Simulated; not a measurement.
# Br4Rb2I2Pd, PBE: a self-consistent calculation at fixed positions

Program: an electronic-structure code (development build), plane waves with its own PAW datasets. The cell is a slab in vacuum. It was generated, and needn't be a real material.

## Input

Lengths are in Å, energies in eV and positions fractional. Keys for the starting density, mixing and convergence are left out.

```yaml
crystal:
  lattice:
    - [7.622065, 0.0, 0.0]
    - [-1.913405, -7.391361, 0.0]
    - [0.0, 0.0, 18.50520878]
  atoms:
    - { symbol: Br, position: [0.108554, 0.092386, 0.3990257] }
    - { symbol: Br, position: [0.384135, 0.771561, 0.59962612] }
    - { symbol: Br, position: [0.62489, 0.626411, 0.45859641] }
    - { symbol: Br, position: [0.820048, 0.361751, 0.6009743] }
    - { symbol: Rb, position: [0.620305, 0.106987, 0.43664137] }
    - { symbol: Rb, position: [0.104356, 0.610972, 0.4434005] }
    - { symbol: I, position: [0.99193, 0.958993, 0.58952383] }
    - { symbol: I, position: [0.269947, 0.211362, 0.59796494] }
    - { symbol: Pd, position: [0.620264, 0.623754, 0.5996816] }
kpoints:
  mp_grid: { grid: [3, 3, 1], shift: [0.5, 0.0, 0.0] }
magnetization:
  spin_polarized: false
scf:
  occupations: { method: fermi_dirac }
hamiltonian:
  pseudopotentials: { kind: paw }
  xc: pbe
basis:
  ecutwfc: 420
efield:
  axis: 3
  dipole_correction: true
  amplitude: -0.094
```

## Result

- Free energy: -39671.3879 eV per cell, -4407.9320 eV per atom (its zero depends on the PAW datasets)
- Energy extrapolated to zero smearing: -39671.2894 eV per cell
- Valence electrons: 98
- k-points at the start of the run: 5
- Spin: not polarised

Electrons near each atom are the smooth valence density's integral over a sphere (radii in Å: Br 1.40, Rb 1.40, I 1.40, Pd 1.40). The spheres may overlap, only waves up to 11 Å⁻¹ are summed, and the values aren't ionic charges.

| Atom | Electrons |
|---|---|
| Br 1 | 6.02 |
| Br 2 | 6.10 |
| Br 3 | 6.00 |
| Br 4 | 5.97 |
| Rb 5 | 7.42 |
| Rb 6 | 7.42 |
| I 7 | 15.11 |
| I 8 | 15.12 |
| Pd 9 | 17.04 |

Long-wave Fourier components of the smooth valence density, as its integral over the cell times exp(-iG·r), in electrons:

| h k l | d, Å | Re | Im |
|---|---|---|---|
| 0 0 1 | 18.505 | -81.6 | 24.9 |
| 0 0 2 | 9.253 | 40.6 | -37.5 |
| 0 1 0 | 7.391 | 4.74 | 2.96 |
| 1 0 0 | 7.379 | 0.56 | -0.74 |
| 0 1 1 | 6.864 | -5.59 | -4.31 |
| 0 1 -1 | 6.864 | -1.46 | -2.19 |
| 1 0 1 | 6.854 | -0.42 | -2.87 |
| 1 0 -1 | 6.854 | -0.28 | 2.80 |
| 0 0 3 | 6.168 | 5.82 | 32.5 |
| 1 -1 0 | 6.032 | 31.6 | -5.94 |
| 0 1 2 | 5.775 | 3.47 | 4.40 |
| 0 1 -2 | 5.775 | -2.41 | 3.11 |
| 1 0 2 | 5.769 | -0.49 | 5.36 |
| 1 0 -2 | 5.769 | 0.25 | -1.74 |

This state isn't known to be the ground state.
